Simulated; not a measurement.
# Si4Er2Pd4, PBE: a self-consistent calculation at fixed positions

Program: an electronic-structure code (development build), plane waves with its own PAW datasets. The cell matches entry 1541048 of the Crystallography Open Database, at 0.976 times its volume per atom.

## Input

Lengths are in Å, energies in eV and positions fractional. Keys for the starting density, mixing and convergence are left out.

```yaml
crystal:
  lattice:
    - [0.0, 4.03941974, 0.0]
    - [2.01970987, -2.01970987, 4.88807484]
    - [-4.03941974, 0.0, 9.77614969]
  atoms:
    - { symbol: Si, position: [0.192, 0.384, 0.192] }
    - { symbol: Si, position: [0.692, 0.384, 0.692] }
    - { symbol: Si, position: [0.308, 0.616, 0.308] }
    - { symbol: Si, position: [0.808, 0.616, 0.808] }
    - { symbol: Er, position: [0.0, 0.0, 0.0] }
    - { symbol: Er, position: [0.5, 0.0, 0.5] }
    - { symbol: Pd, position: [0.125, 0.25, 0.625] }
    - { symbol: Pd, position: [0.625, 0.25, 0.125] }
    - { symbol: Pd, position: [0.375, 0.75, 0.875] }
    - { symbol: Pd, position: [0.875, 0.75, 0.375] }
kpoints:
  mp_grid: { grid: [5, 5, 3], shift: [0.0, 0.5, 0.0] }
magnetization:
  spin_polarized: true
scf:
  occupations: { method: fermi_dirac }
hamiltonian:
  pseudopotentials: { kind: paw }
  xc: pbe
basis:
  ecutwfc: 420
```

## Result

- Free energy: -54617.6621 eV per cell, -5461.7662 eV per atom (its zero depends on the PAW datasets)
- Energy extrapolated to zero smearing: -54617.4944 eV per cell
- Valence electrons: 132
- k-points at the start of the run: 24
- Spin: collinear
- Total spin moment of the cell: about 5.2 μB

Electrons near each atom are the smooth valence density's integral over a sphere (radii in Å: Si 1.40, Er 1.40, Pd 1.40). The spheres may overlap, only waves up to 11 Å⁻¹ are summed, and the values aren't ionic charges. The spin moments are the program's own, from other spheres that don't overlap.

| Atom | Electrons | Spin moment, μB |
|---|---|---|
| Si 1 | 3.94 | 0.00 |
| Si 2 | 3.94 | 0.00 |
| Si 3 | 3.94 | 0.00 |
| Si 4 | 3.94 | 0.00 |
| Er 5 | 19.96 | 2.61 |
| Er 6 | 19.96 | 2.61 |
| Pd 7 | 17.70 | 0.00 |
| Pd 8 | 17.70 | 0.00 |
| Pd 9 | 17.70 | 0.00 |
| Pd 10 | 17.70 | 0.00 |

Long-wave Fourier components of the smooth valence density, as its integral over the cell times exp(-iG·r), in electrons:

| h k l | d, Å | Re | Im |
|---|---|---|---|
| 0 1 2 | 4.888 | -22.6 | 0.00 |
| 0 0 2 | 3.733 | 27.4 | 0.00 |
| 1 0 1 | 3.733 | 27.4 | 0.00 |
| 1 -1 -1 | 3.733 | 27.4 | 0.00 |
| 0 1 0 | 3.733 | 27.4 | 0.00 |
| 1 0 -1 | 2.856 | -13.1 | 0.00 |
| 1 -1 1 | 2.856 | -13.1 | 0.00 |
| 0 1 4 | 2.536 | 26.8 | 0.00 |
| 1 1 3 | 2.536 | 26.8 | 0.00 |
| 1 -2 -3 | 2.536 | 26.8 | 0.00 |
| 0 2 2 | 2.536 | 26.8 | 0.00 |
| 1 0 3 | 2.466 | 63.9 | 0.00 |
| 1 -1 -3 | 2.466 | 63.9 | 0.00 |
| 1 1 1 | 2.466 | 63.9 | 0.00 |

This state isn't known to be the ground state. An open f shell has many self-consistent states, and a run often ends in a higher one.
